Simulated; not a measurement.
# O2C4H10, r2SCAN: a self-consistent calculation at fixed positions

Program: an electronic-structure code (development build), plane waves with its own PAW datasets. The system is an isolated atom, molecule or cluster in a periodic box.

## Input

Lengths are in Å, energies in eV and positions fractional. Keys for the starting density, mixing and convergence are left out.

```yaml
crystal:
  lattice:
    - [14.4465, 0.0, 0.0]
    - [0.0, 14.16602, 0.0]
    - [0.0, 0.0, 14.265557]
  atoms:
    - { symbol: O, position: [0.362223999, 0.528100167, 0.430334343] }
    - { symbol: C, position: [0.420923514, 0.455409191, 0.468493375] }
    - { symbol: C, position: [0.508696299, 0.501784062, 0.505953299] }
    - { symbol: C, position: [0.486786762, 0.565404753, 0.591331487] }
    - { symbol: O, position: [0.552263967, 0.554573276, 0.43915442] }
    - { symbol: C, position: [0.57401654, 0.421298719, 0.545875747] }
    - { symbol: H, position: [0.382653331, 0.543657297, 0.366818426] }
    - { symbol: H, position: [0.384305934, 0.418394708, 0.524416257] }
    - { symbol: H, position: [0.441581863, 0.415688964, 0.410710087] }
    - { symbol: H, position: [0.431597654, 0.531401094, 0.633181574] }
    - { symbol: H, position: [0.542692317, 0.580040865, 0.632678236] }
    - { symbol: H, position: [0.453750496, 0.630604149, 0.563475633] }
    - { symbol: H, position: [0.512019186, 0.605086028, 0.418335146] }
    - { symbol: H, position: [0.637776001, 0.449785663, 0.559206341] }
    - { symbol: H, position: [0.579254743, 0.369395851, 0.489703722] }
    - { symbol: H, position: [0.543229209, 0.391429278, 0.602738584] }
kpoints:
  mp_grid: { grid: [1, 1, 1], shift: [0.0, 0.0, 0.0] }
magnetization:
  spin_polarized: false
scf:
  occupations: { method: cold, width: 0.061 }
  lower_state_search: "off"
hamiltonian:
  pseudopotentials: { kind: paw }
  xc: r2scan
basis:
  ecutwfc: 500
```

## Result

- Free energy: -2303.2484 eV per cell, -143.9530 eV per atom (its zero depends on the PAW datasets)
- Energy extrapolated to zero smearing: -2303.2484 eV per cell
- Valence electrons: 38
- k-points at the start of the run: 1
- Spin: not polarised

Electrons near each atom are the smooth valence density's integral over a sphere (radii in Å: O 0.95, C 1.06, H 0.66). The spheres may overlap, only waves up to 11 Å⁻¹ are summed, and the values aren't ionic charges.

| Atom | Electrons |
|---|---|
| O 1 | 5.96 |
| C 2 | 4.82 |
| C 3 | 4.92 |
| C 4 | 4.68 |
| O 5 | 6.06 |
| C 6 | 4.74 |
| H 7 | 1.03 |
| H 8 | 0.89 |
| H 9 | 0.96 |
| H 10 | 0.87 |
| H 11 | 0.97 |
| H 12 | 0.86 |
| H 13 | 1.05 |
| H 14 | 0.96 |
| H 15 | 0.88 |
| H 16 | 0.98 |

Long-wave Fourier components of the smooth valence density, as its integral over the cell times exp(-iG·r), in electrons:

| h k l | d, Å | Re | Im |
|---|---|---|---|
| 1 0 0 | 14.447 | -32.6 | -3.31 |
| 0 0 1 | 14.266 | -33.9 | -0.96 |
| 0 1 0 | 14.166 | -34.4 | 1.37 |
| 1 0 1 | 10.151 | 26.5 | 2.80 |
| 1 0 -1 | 10.151 | 31.6 | 2.75 |
| 1 1 0 | 10.115 | 30.5 | 2.05 |
| 1 -1 0 | 10.115 | 28.3 | 4.86 |
| 0 1 1 | 10.052 | 31.2 | 0.49 |
| 0 1 -1 | 10.052 | 30.1 | -2.06 |
| 1 1 1 | 8.251 | -25.0 | -1.91 |
| 1 1 -1 | 8.251 | -29.3 | -2.18 |
| 1 -1 1 | 8.251 | -22.6 | -4.61 |
| 1 -1 -1 | 8.251 | -27.9 | -2.96 |
| 2 0 0 | 7.223 | 19.8 | 3.13 |

This state isn't known to be the ground state.
